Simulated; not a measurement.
# GeCa, a composed functional: a self-consistent calculation at fixed positions

Program: an electronic-structure code (development build), plane waves with its own PAW datasets. The cell is a known structure type with other elements put in, then strained and with its atoms displaced. It was generated, and needn't be a real material.

## Input

Lengths are in Å, energies in eV and positions fractional. Keys for the starting density, mixing and convergence are left out.

```yaml
crystal:
  lattice:
    - [-0.016814, 3.152271, 3.179053]
    - [3.137152, -0.012183, 3.174421]
    - [3.084492, 3.094979, 0.040477]
  atoms:
    - { symbol: Ge, position: [0.065159, 0.970333, 0.987816] }
    - { symbol: Ca, position: [0.326163, 0.237221, 0.211575] }
kpoints:
  mp_grid: { grid: [5, 5, 5], shift: [0.5, 0.5, 0.0] }
magnetization:
  spin_polarized: false
scf:
  occupations: { method: fermi_dirac }
  lower_state_search: "off"
hamiltonian:
  pseudopotentials: { kind: paw }
  xc:
    exchange: { pbe: { weight: 1.0, kappa: 1.074, mu: 0.2792 } }
    correlation: lda
basis:
  ecutwfc: 420
```

## Result

- Free energy: -6218.2637 eV per cell, -3109.1318 eV per atom (its zero depends on the PAW datasets)
- Energy extrapolated to zero smearing: -6218.1834 eV per cell
- Valence electrons: 24
- k-points at the start of the run: 63
- Spin: not polarised

Electrons near each atom are the smooth valence density's integral over a sphere (radii in Å: Ge 1.40, Ca 1.40). The spheres may overlap, only waves up to 11 Å⁻¹ are summed, and the values aren't ionic charges.

| Atom | Electrons |
|---|---|
| Ge 1 | 12.97 |
| Ca 2 | 8.62 |

Long-wave Fourier components of the smooth valence density, as its integral over the cell times exp(-iG·r), in electrons:

| h k l | d, Å | Re | Im |
|---|---|---|---|
| 1 0 0 | 3.650 | 6.94 | -10.0 |
| 0 1 0 | 3.643 | 11.1 | -4.43 |
| 1 1 1 | 3.624 | 11.7 | 4.79 |
| 0 0 1 | 3.562 | 12.2 | -5.37 |
| 1 1 0 | 3.156 | 4.29 | 0.08 |
| 1 0 1 | 3.129 | 3.68 | -1.86 |
| 0 1 1 | 3.119 | 4.02 | 0.73 |
| 2 1 1 | 2.238 | 10.1 | -6.70 |
| 1 -1 0 | 2.234 | 10.1 | -6.68 |
| 1 2 1 | 2.231 | 12.1 | -0.01 |
| 0 1 -1 | 2.206 | 11.9 | 0.19 |
| 1 0 -1 | 2.205 | 10.1 | -6.43 |
| 1 1 2 | 2.184 | 11.9 | -0.19 |
| 2 2 1 | 1.909 | 4.72 | -5.37 |

This state isn't known to be the ground state.
